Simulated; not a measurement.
# Yb2Nb2O4H4, PBE: a self-consistent calculation at fixed positions

Program: an electronic-structure code (development build), plane waves with its own PAW datasets. The cell is a known structure type with other elements put in, then strained and with its atoms displaced. It was generated, and needn't be a real material.

## Input

Lengths are in Å, energies in eV and positions fractional. Keys for the starting density, mixing and convergence are left out.

```yaml
crystal:
  lattice:
    - [6.005603, 0.090135, -0.040855]
    - [0.051482, 3.229737, -0.106367]
    - [-1.730885, -0.215603, 6.034136]
  atoms:
    - { symbol: Yb, position: [0.286129, 0.22506, 0.1154] }
    - { symbol: Yb, position: [0.724245, 0.725044, 0.895001] }
    - { symbol: Nb, position: [0.225006, 0.762139, 0.421472] }
    - { symbol: Nb, position: [0.772651, 0.246779, 0.573675] }
    - { symbol: O, position: [0.111078, 0.737932, 0.904142] }
    - { symbol: O, position: [0.897222, 0.259793, 0.097618] }
    - { symbol: H, position: [0.124814, 0.750329, 0.763244] }
    - { symbol: H, position: [0.854711, 0.26728, 0.222461] }
    - { symbol: O, position: [0.533296, 0.750083, 0.16131] }
    - { symbol: O, position: [0.46257, 0.254212, 0.8429] }
    - { symbol: H, position: [0.641249, 0.743696, 0.298229] }
    - { symbol: H, position: [0.363315, 0.233096, 0.695019] }
kpoints:
  mp_grid: { grid: [3, 6, 3], shift: [0.0, 0.0, 0.0] }
magnetization:
  spin_polarized: false
scf:
  occupations: { method: fermi_dirac }
  lower_state_search: "off"
hamiltonian:
  pseudopotentials: { kind: paw }
  xc: pbe
basis:
  ecutwfc: 420
```

## Result

- Free energy: -39022.8296 eV per cell, -3251.9025 eV per atom (its zero depends on the PAW datasets)
- Energy extrapolated to zero smearing: -39022.6727 eV per cell
- Valence electrons: 102
- k-points at the start of the run: 28
- Spin: not polarised

Electrons near each atom are the smooth valence density's integral over a sphere (radii in Å: Yb 1.40, Nb 1.40, O 0.95, H 0.66). The spheres may overlap, only waves up to 11 Å⁻¹ are summed, and the values aren't ionic charges.

| Atom | Electrons |
|---|---|
| Yb 1 | 22.84 |
| Yb 2 | 22.78 |
| Nb 3 | 11.34 |
| Nb 4 | 11.32 |
| O 5 | 6.00 |
| O 6 | 6.04 |
| H 7 | 1.23 |
| H 8 | 1.31 |
| O 9 | 6.01 |
| O 10 | 5.95 |
| H 11 | 1.23 |
| H 12 | 1.14 |

Long-wave Fourier components of the smooth valence density, as its integral over the cell times exp(-iG·r), in electrons:

| h k l | d, Å | Re | Im |
|---|---|---|---|
| 0 0 1 | 6.013 | 28.5 | -1.47 |
| 1 0 0 | 5.761 | -7.19 | -0.01 |
| 1 0 -1 | 4.906 | 19.5 | -0.31 |
| 1 0 1 | 3.675 | -29.4 | 1.44 |
| 0 1 0 | 3.224 | -0.12 | -0.02 |
| 1 0 -2 | 3.039 | 20.1 | 1.32 |
| 0 0 2 | 3.006 | 11.7 | -0.17 |
| 2 0 -1 | 2.940 | -13.9 | 1.31 |
| 0 1 -1 | 2.920 | 10.8 | 4.09 |
| 2 0 0 | 2.881 | -32.7 | 1.86 |
| 1 1 0 | 2.828 | -15.4 | -4.24 |
| 1 -1 0 | 2.799 | 14.5 | -6.18 |
| 1 1 -1 | 2.775 | -22.8 | -3.92 |
| 0 1 1 | 2.768 | -13.0 | -2.64 |

This state isn't known to be the ground state.
